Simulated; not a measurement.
# PrCa, PBE0: a self-consistent calculation at fixed positions

Program: an electronic-structure code (development build), plane waves with its own PAW datasets. The cell is a known structure type with other elements put in, at an estimated volume. It was generated, and needn't be a real material.

## Input

Lengths are in Å, energies in eV and positions fractional. Keys for the starting density, mixing and convergence are left out.

```yaml
crystal:
  lattice:
    - [3.979346, 0.0, 0.0]
    - [0.0, 3.979346, 0.0]
    - [0.0, 0.0, 3.979346]
  atoms:
    - { symbol: Pr, position: [0.5, 0.5, 0.5] }
    - { symbol: Ca, position: [0.0, 0.0, 0.0] }
kpoints:
  mp_grid: { grid: [3, 3, 3], shift: [0, 0, 0] }
magnetization:
  spin_polarized: false
scf:
  occupations: { method: fermi_dirac }
hamiltonian:
  pseudopotentials: { kind: paw }
  xc: pbe0
basis:
  ecutwfc: 420
```

## Result

The hybrid ran on the mesh above. Its free energy and density were then corrected to a 5×5×5 mesh, by adding the change that a PBE run showed between the two meshes.

- Free energy: -8752.0097 eV per cell, -4376.0048 eV per atom (its zero depends on the PAW datasets)
- Valence electrons: 23
- k-points at the start of the run: 4
- Spin: not polarised

Electrons near each atom are the smooth valence density's integral over a sphere (radii in Å: Pr 1.40, Ca 1.40). The spheres may overlap, only waves up to 11 Å⁻¹ are summed, and the values aren't ionic charges.

| Atom | Electrons |
|---|---|
| Pr 1 | 10.43 |
| Ca 2 | 8.52 |

Long-wave Fourier components of the smooth valence density, as its integral over the cell times exp(-iG·r), in electrons:

| h k l | d, Å | Re | Im |
|---|---|---|---|
| 0 0 1 | 3.979 | -0.82 | 0.00 |
| 0 1 0 | 3.979 | -0.82 | 0.00 |
| 1 0 0 | 3.979 | -0.82 | 0.00 |
| 0 1 1 | 2.814 | 10.2 | 0.00 |
| 0 1 -1 | 2.814 | 10.2 | 0.00 |
| 1 0 1 | 2.814 | 10.2 | 0.00 |
| 1 0 -1 | 2.814 | 10.2 | 0.00 |
| 1 1 0 | 2.814 | 10.2 | 0.00 |
| 1 -1 0 | 2.814 | 10.2 | 0.00 |
| 1 1 1 | 2.297 | 0.77 | 0.00 |
| 1 1 -1 | 2.297 | 0.77 | 0.00 |
| 1 -1 1 | 2.297 | 0.77 | 0.00 |
| 1 -1 -1 | 2.297 | 0.77 | 0.00 |
| 0 0 2 | 1.990 | 6.01 | 0.00 |

A later search on this cell and these settings reached a lower state, so the state above isn't the ground state.
